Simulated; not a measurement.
# Cd12Ga4, r2SCAN: a self-consistent calculation at fixed positions

Program: an electronic-structure code (development build), plane waves with its own PAW datasets. The cell is a known structure type with other elements put in, at an estimated volume. It was generated, and needn't be a real material.

## Input

Lengths are in Å, energies in eV and positions fractional. Keys for the starting density, mixing and convergence are left out.

```yaml
crystal:
  lattice:
    - [8.237224, 0.0, 0.0]
    - [0.0, 5.232503, 0.0]
    - [-3.124752, 0.0, 9.726635]
  atoms:
    - { symbol: Cd, position: [0.32967, 0.2439, 0.20961] }
    - { symbol: Cd, position: [0.67033, 0.7439, 0.29039] }
    - { symbol: Cd, position: [0.67033, 0.7561, 0.79039] }
    - { symbol: Cd, position: [0.32967, 0.2561, 0.70961] }
    - { symbol: Cd, position: [0.3276, 0.7485, 0.95305] }
    - { symbol: Cd, position: [0.6724, 0.2485, 0.54695] }
    - { symbol: Cd, position: [0.6724, 0.2515, 0.04695] }
    - { symbol: Cd, position: [0.3276, 0.7515, 0.45305] }
    - { symbol: Ga, position: [0.20053, 0.9978, 0.04962] }
    - { symbol: Ga, position: [0.79947, 0.4978, 0.45038] }
    - { symbol: Ga, position: [0.79947, 0.0022, 0.95038] }
    - { symbol: Ga, position: [0.20053, 0.5022, 0.54962] }
    - { symbol: Cd, position: [0.00135, 0.2233, 0.885] }
    - { symbol: Cd, position: [0.99865, 0.7233, 0.615] }
    - { symbol: Cd, position: [0.99865, 0.7767, 0.115] }
    - { symbol: Cd, position: [0.00135, 0.2767, 0.385] }
kpoints:
  mp_grid: { grid: [3, 4, 2], shift: [0.0, 0.5, 0.0] }
magnetization:
  spin_polarized: false
scf:
  occupations: { method: cold, width: 0.0104 }
  lower_state_search: "off"
hamiltonian:
  pseudopotentials: { kind: paw }
  xc: r2scan
basis:
  ecutwfc: 500
```

## Result

- Free energy: -114357.7110 eV per cell, -7147.3569 eV per atom (its zero depends on the PAW datasets)
- Energy extrapolated to zero smearing: -114357.7112 eV per cell
- Valence electrons: 292
- k-points at the start of the run: 8
- Spin: not polarised

Electrons near each atom are the smooth valence density's integral over a sphere (radii in Å: Cd 1.40, Ga 1.40). The spheres may overlap, only waves up to 11 Å⁻¹ are summed, and the values aren't ionic charges.

| Atom | Electrons |
|---|---|
| Cd 1 | 18.90 |
| Cd 2 | 18.90 |
| Cd 3 | 18.90 |
| Cd 4 | 18.90 |
| Cd 5 | 18.90 |
| Cd 6 | 18.90 |
| Cd 7 | 18.90 |
| Cd 8 | 18.90 |
| Ga 9 | 13.33 |
| Ga 10 | 13.33 |
| Ga 11 | 13.33 |
| Ga 12 | 13.33 |
| Cd 13 | 18.93 |
| Cd 14 | 18.93 |
| Cd 15 | 18.93 |
| Cd 16 | 18.93 |

Long-wave Fourier components of the smooth valence density, as its integral over the cell times exp(-iG·r), in electrons:

| h k l | d, Å | Re | Im |
|---|---|---|---|
| 1 0 0 | 7.843 | 18.7 | 0.00 |
| 0 0 2 | 4.863 | 41.9 | 0.00 |
| 1 0 -2 | 4.851 | 41.4 | 0.00 |
| 0 1 1 | 4.608 | 50.2 | 0.00 |
| 0 1 -1 | 4.608 | 50.2 | 0.00 |
| 1 1 0 | 4.353 | 0.47 | 0.00 |
| 1 -1 0 | 4.353 | -0.47 | 0.00 |
| 1 1 -1 | 4.251 | 35.2 | 0.00 |
| 1 -1 -1 | 4.251 | 35.2 | 0.00 |
| 2 0 0 | 3.921 | -40.3 | 0.00 |
| 1 1 1 | 3.743 | 5.48 | 0.00 |
| 1 -1 1 | 3.743 | 5.48 | 0.00 |
| 1 0 2 | 3.662 | 1.21 | 0.00 |
| 2 0 -2 | 3.646 | -3.05 | 0.00 |

This state isn't known to be the ground state.
